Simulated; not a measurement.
# In2F2Cr2Sb2, r2SCAN +U: a self-consistent calculation at fixed positions

Program: an electronic-structure code (development build), plane waves with its own PAW datasets. The cell is a known structure type with other elements put in, at an estimated volume. It was generated, and needn't be a real material.

## Input

Lengths are in Å, energies in eV and positions fractional. Keys for the starting density, mixing and convergence are left out.

```yaml
crystal:
  lattice:
    - [4.22718666, 0.0, 0.0]
    - [0.0, 4.22718666, 0.0]
    - [0.0, 0.0, 9.31365767]
  atoms:
    - { symbol: In, position: [0.75, 0.75, 0.35079] }
    - { symbol: In, position: [0.25, 0.25, 0.64921] }
    - { symbol: F, position: [0.25, 0.75, 0.5] }
    - { symbol: F, position: [0.75, 0.25, 0.5] }
    - { symbol: Cr, position: [0.25, 0.75, 0.0] }
    - { symbol: Cr, position: [0.75, 0.25, 0.0] }
    - { symbol: Sb, position: [0.25, 0.25, 0.16604] }
    - { symbol: Sb, position: [0.75, 0.75, 0.83396] }
kpoints:
  mp_grid: { grid: [4, 4, 2], shift: [0.0, 0.0, 0.0] }
magnetization:
  spin_polarized: true
scf:
  occupations: { method: fermi_dirac }
hamiltonian:
  pseudopotentials: { kind: paw }
  xc: r2scan
  hubbard:
    projectors: all-electron-ortho-atomic
    sites: [{ species: Cr, l: d, u_eff: 6.74 }]
basis:
  ecutwfc: 500
```

## Result

- Free energy: -32601.9655 eV per cell, -4075.2457 eV per atom (its zero depends on the PAW datasets)
- Energy extrapolated to zero smearing: -32601.9118 eV per cell
- Valence electrons: 98
- k-points at the start of the run: 12
- Spin: collinear
- Total spin moment of the cell: about 8.2 μB

Electrons near each atom are the smooth valence density's integral over a sphere (radii in Å: In 1.40, F 0.96, Cr 1.40, Sb 1.40). The spheres may overlap, only waves up to 11 Å⁻¹ are summed, and the values aren't ionic charges. The spin moments are the program's own, from other spheres that don't overlap.

| Atom | Electrons | Spin moment, μB |
|---|---|---|
| In 1 | 11.15 | 0.05 |
| In 2 | 11.15 | 0.05 |
| F 3 | 6.68 | 0.02 |
| F 4 | 6.68 | 0.02 |
| Cr 5 | 13.37 | 3.99 |
| Cr 6 | 13.37 | 3.99 |
| Sb 7 | 13.32 | -0.27 |
| Sb 8 | 13.32 | -0.27 |

Long-wave Fourier components of the smooth valence density, as its integral over the cell times exp(-iG·r), in electrons:

| h k l | d, Å | Re | Im |
|---|---|---|---|
| 0 0 1 | 9.314 | 12.8 | 0.00 |
| 0 0 2 | 4.657 | 18.3 | 0.00 |
| 0 1 1 | 3.849 | -3.83 | 0.00 |
| 0 1 -1 | 3.849 | 3.83 | 0.00 |
| 1 0 1 | 3.849 | -3.83 | 0.00 |
| 1 0 -1 | 3.849 | 3.83 | 0.00 |
| 0 1 2 | 3.130 | -30.8 | 0.00 |
| 0 1 -2 | 3.130 | 30.8 | 0.00 |
| 1 0 2 | 3.130 | -30.8 | 0.00 |
| 1 0 -2 | 3.130 | 30.8 | 0.00 |
| 0 0 3 | 3.105 | 4.55 | 0.00 |
| 1 1 0 | 2.989 | -2.80 | 0.00 |
| 1 -1 0 | 2.989 | 2.80 | 0.00 |
| 1 1 1 | 2.846 | 7.45 | 0.00 |

This state isn't known to be the ground state.
